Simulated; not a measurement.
# Rb4O2, a composed functional: a self-consistent calculation at fixed positions

Program: an electronic-structure code (development build), plane waves with its own PAW datasets. The cell is a known structure type with other elements put in, then strained and with its atoms displaced. It was generated, and needn't be a real material.

## Input

Lengths are in Å, energies in eV and positions fractional. Keys for the starting density, mixing and convergence are left out.

```yaml
crystal:
  lattice:
    - [1.948828, 3.242436, -8.1e-05]
    - [-2.029066, 3.288761, -0.059353]
    - [0.239379, -2.300167, 14.360745]
  atoms:
    - { symbol: Rb, position: [0.310377, 0.269928, 0.868628] }
    - { symbol: Rb, position: [0.682084, 0.736943, 0.128111] }
    - { symbol: Rb, position: [0.127718, 0.093057, 0.362752] }
    - { symbol: Rb, position: [0.899808, 0.849919, 0.627196] }
    - { symbol: O, position: [0.433969, 0.399374, 0.253051] }
    - { symbol: O, position: [0.617889, 0.571094, 0.745152] }
kpoints:
  mp_grid: { grid: [5, 5, 2], shift: [0.0, 0.5, 0.0] }
magnetization:
  spin_polarized: false
scf:
  occupations: { method: fermi_dirac }
  lower_state_search: "off"
hamiltonian:
  pseudopotentials: { kind: paw }
  xc: { exchange: rpw86, correlation: pbe }
basis:
  ecutwfc: 420
```

## Result

- Free energy: -14362.0696 eV per cell, -2393.6783 eV per atom (its zero depends on the PAW datasets)
- Energy extrapolated to zero smearing: -14362.0333 eV per cell
- Valence electrons: 48
- k-points at the start of the run: 26
- Spin: not polarised

Electrons near each atom are the smooth valence density's integral over a sphere (radii in Å: Rb 1.40, O 0.95). The spheres may overlap, only waves up to 11 Å⁻¹ are summed, and the values aren't ionic charges.

| Atom | Electrons |
|---|---|
| Rb 1 | 7.47 |
| Rb 2 | 7.47 |
| Rb 3 | 7.49 |
| Rb 4 | 7.48 |
| O 5 | 5.48 |
| O 6 | 5.47 |

Long-wave Fourier components of the smooth valence density, as its integral over the cell times exp(-iG·r), in electrons:

| h k l | d, Å | Re | Im |
|---|---|---|---|
| 0 0 1 | 14.335 | -0.10 | -0.25 |
| 0 0 2 | 7.167 | -14.6 | -0.23 |
| 0 0 3 | 4.778 | 1.21 | 0.66 |
| 0 0 4 | 3.584 | -9.88 | -1.43 |
| 0 1 0 | 3.412 | -2.73 | 0.46 |
| 0 1 -1 | 3.407 | -2.16 | 0.72 |
| 1 0 0 | 3.355 | -4.78 | 0.64 |
| 1 0 -1 | 3.312 | -3.60 | -1.01 |
| 1 1 -1 | 3.259 | -4.93 | 1.07 |
| 0 1 1 | 3.237 | -7.81 | -2.43 |
| 0 1 -2 | 3.226 | -7.79 | 0.24 |
| 1 0 1 | 3.222 | -10.5 | 1.42 |
| 1 1 0 | 3.219 | -2.94 | -0.23 |
| 1 1 -2 | 3.139 | -7.89 | -0.04 |

This state isn't known to be the ground state.
